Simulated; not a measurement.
# Bi4Fe4O12, PBE +U: a self-consistent calculation at fixed positions

Program: an electronic-structure code (development build), plane waves with its own PAW datasets. The cell matches entry 2102917 of the Crystallography Open Database, at 1.009 times its volume per atom.

## Input

Lengths are in Å, energies in eV and positions fractional. Keys for the starting density, mixing and convergence are left out.

```yaml
crystal:
  lattice:
    - [2.81431804, -1.62483715, 9.34253524]
    - [-2.81431804, 1.62484718, 4.67126762]
    - [2.81431804, 4.8745315, 0.0]
  atoms:
    - { symbol: Bi, position: [0.0, 0.0, 0.0] }
    - { symbol: Bi, position: [0.5, 0.0, 0.5] }
    - { symbol: Bi, position: [0.0, 0.5, 0.5] }
    - { symbol: Bi, position: [0.5, 0.5, 0.0] }
    - { symbol: Fe, position: [0.22236, 0.22236, 0.0] }
    - { symbol: Fe, position: [0.72236, 0.22236, 0.5] }
    - { symbol: Fe, position: [0.22236, 0.72236, 0.5] }
    - { symbol: Fe, position: [0.72236, 0.72236, 0.0] }
    - { symbol: O, position: [0.17039, 0.52224, 0.23285] }
    - { symbol: O, position: [0.67039, 0.52224, 0.73285] }
    - { symbol: O, position: [0.22989, 0.40324, 0.70765] }
    - { symbol: O, position: [0.72989, 0.40324, 0.20765] }
    - { symbol: O, position: [0.46274, 0.93754, 0.0595] }
    - { symbol: O, position: [0.96274, 0.93754, 0.5595] }
    - { symbol: O, position: [0.17039, 0.02224, 0.26715] }
    - { symbol: O, position: [0.67039, 0.02224, 0.76715] }
    - { symbol: O, position: [0.22989, 0.90324, 0.79235] }
    - { symbol: O, position: [0.72989, 0.90324, 0.29235] }
    - { symbol: O, position: [0.46274, 0.43754, 0.4405] }
    - { symbol: O, position: [0.96274, 0.43754, 0.9405] }
kpoints:
  mp_grid: { grid: [3, 4, 3], shift: [0.5, 0.5, 0.0] }
magnetization:
  spin_polarized: true
scf:
  occupations: { method: cold, width: 0.0829 }
hamiltonian:
  pseudopotentials: { kind: paw }
  xc: pbe
  hubbard:
    projectors: all-electron-ortho-atomic
    sites: [{ species: Fe, l: d, u_eff: 3.26 }]
basis:
  ecutwfc: 420
```

## Result

- Free energy: -74306.3814 eV per cell, -3715.3191 eV per atom (its zero depends on the PAW datasets)
- Energy extrapolated to zero smearing: -74306.3814 eV per cell
- Valence electrons: 196
- k-points at the start of the run: 18 (the crystal's symmetry wasn't imposed)
- Spin: collinear
- Total spin moment of the cell: about 0.0 μB

Electrons near each atom are the smooth valence density's integral over a sphere (radii in Å: Bi 1.40, Fe 1.40, O 0.95). The spheres may overlap, only waves up to 11 Å⁻¹ are summed, and the values aren't ionic charges. The spin moments are the program's own, from other spheres that don't overlap.

| Atom | Electrons | Spin moment, μB |
|---|---|---|
| Bi 1 | 12.59 | 0.00 |
| Bi 2 | 12.59 | 0.00 |
| Bi 3 | 12.59 | 0.00 |
| Bi 4 | 12.59 | 0.00 |
| Fe 5 | 15.74 | 3.77 |
| Fe 6 | 15.74 | 3.77 |
| Fe 7 | 15.74 | -3.76 |
| Fe 8 | 15.74 | -3.76 |
| O 9 | 5.66 | 0.05 |
| O 10 | 5.66 | 0.05 |
| O 11 | 5.66 | 0.05 |
| O 12 | 5.66 | 0.05 |
| O 13 | 5.66 | 0.05 |
| O 14 | 5.66 | 0.05 |
| O 15 | 5.66 | -0.05 |
| O 16 | 5.66 | -0.05 |
| O 17 | 5.66 | -0.05 |
| O 18 | 5.66 | -0.05 |
| O 19 | 5.66 | -0.05 |
| O 20 | 5.66 | -0.05 |

Long-wave Fourier components of the smooth valence density, as its integral over the cell times exp(-iG·r), in electrons:

| h k l | d, Å | Re | Im |
|---|---|---|---|
| 2 0 0 | 4.002 | -20.7 | -30.5 |
| 1 1 -1 | 4.002 | -20.7 | -30.5 |
| 1 1 1 | 4.002 | -20.7 | -30.5 |
| 2 2 0 | 2.845 | 53.5 | 15.7 |
| 3 1 1 | 2.845 | 53.5 | 15.7 |
| 3 1 -1 | 2.845 | 53.5 | 15.7 |
| 1 -1 1 | 2.814 | 53.2 | 0.00 |
| 1 -1 -1 | 2.814 | 53.2 | 0.00 |
| 0 0 2 | 2.814 | 53.2 | 0.00 |
| 1 2 -1 | 2.411 | 16.1 | -13.7 |
| 3 0 1 | 2.411 | -16.1 | 13.7 |
| 1 2 1 | 2.411 | -16.1 | 13.7 |
| 2 1 2 | 2.411 | 16.1 | -13.7 |
| 3 0 -1 | 2.411 | 16.1 | -13.7 |

This state isn't known to be the ground state.
